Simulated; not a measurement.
# SNa2, LDA: a self-consistent calculation at fixed positions

Program: an electronic-structure code (development build), plane waves with its own PAW datasets. The cell matches entry 1011374 of the Crystallography Open Database, at 1.039 times its volume per atom.

## Input

Lengths are in Å, energies in eV and positions fractional. Keys for the starting density, mixing and convergence are left out.

```yaml
crystal:
  lattice:
    - [0.0, 3.30473359, 3.30473359]
    - [3.30473359, 0.0, 3.30473359]
    - [3.30473359, 3.30473359, 0.0]
  atoms:
    - { symbol: S, position: [0.0, 0.0, 0.0] }
    - { symbol: Na, position: [0.25, 0.25, 0.25] }
    - { symbol: Na, position: [0.75, 0.75, 0.75] }
kpoints:
  mp_grid: { grid: [5, 5, 5], shift: [0.0, 0.0, 0.0] }
magnetization:
  spin_polarized: false
scf:
  occupations: { method: cold, width: 0.1023 }
  lower_state_search: "off"
hamiltonian:
  pseudopotentials: { kind: paw }
  xc: lda
basis:
  ecutwfc: 420
```

## Result

- Free energy: -3806.0055 eV per cell, -1268.6685 eV per atom (its zero depends on the PAW datasets)
- Energy extrapolated to zero smearing: -3806.0055 eV per cell
- Valence electrons: 24
- k-points at the start of the run: 10
- Spin: not polarised

Electrons near each atom are the smooth valence density's integral over a sphere (radii in Å: S 1.32, Na 1.40). The spheres may overlap, only waves up to 11 Å⁻¹ are summed, and the values aren't ionic charges.

| Atom | Electrons |
|---|---|
| S 1 | 5.25 |
| Na 2 | 8.30 |
| Na 3 | 8.30 |

Long-wave Fourier components of the smooth valence density, as its integral over the cell times exp(-iG·r), in electrons:

| h k l | d, Å | Re | Im |
|---|---|---|---|
| 0 1 0 | 3.816 | 3.81 | 0.00 |
| 1 0 0 | 3.816 | 3.81 | 0.00 |
| 0 0 1 | 3.816 | 3.81 | 0.00 |
| 1 1 1 | 3.816 | 3.81 | 0.00 |
| 1 1 0 | 3.305 | -10.7 | 0.00 |
| 0 1 1 | 3.305 | -10.7 | 0.00 |
| 1 0 1 | 3.305 | -10.7 | 0.00 |
| 1 -1 0 | 2.337 | 13.2 | 0.00 |
| 0 1 -1 | 2.337 | 13.2 | 0.00 |
| 1 0 -1 | 2.337 | 13.2 | 0.00 |
| 1 2 1 | 2.337 | 13.2 | 0.00 |
| 2 1 1 | 2.337 | 13.2 | 0.00 |
| 1 1 2 | 2.337 | 13.2 | 0.00 |
| 0 2 1 | 1.993 | 0.70 | 0.00 |

This state isn't known to be the ground state.
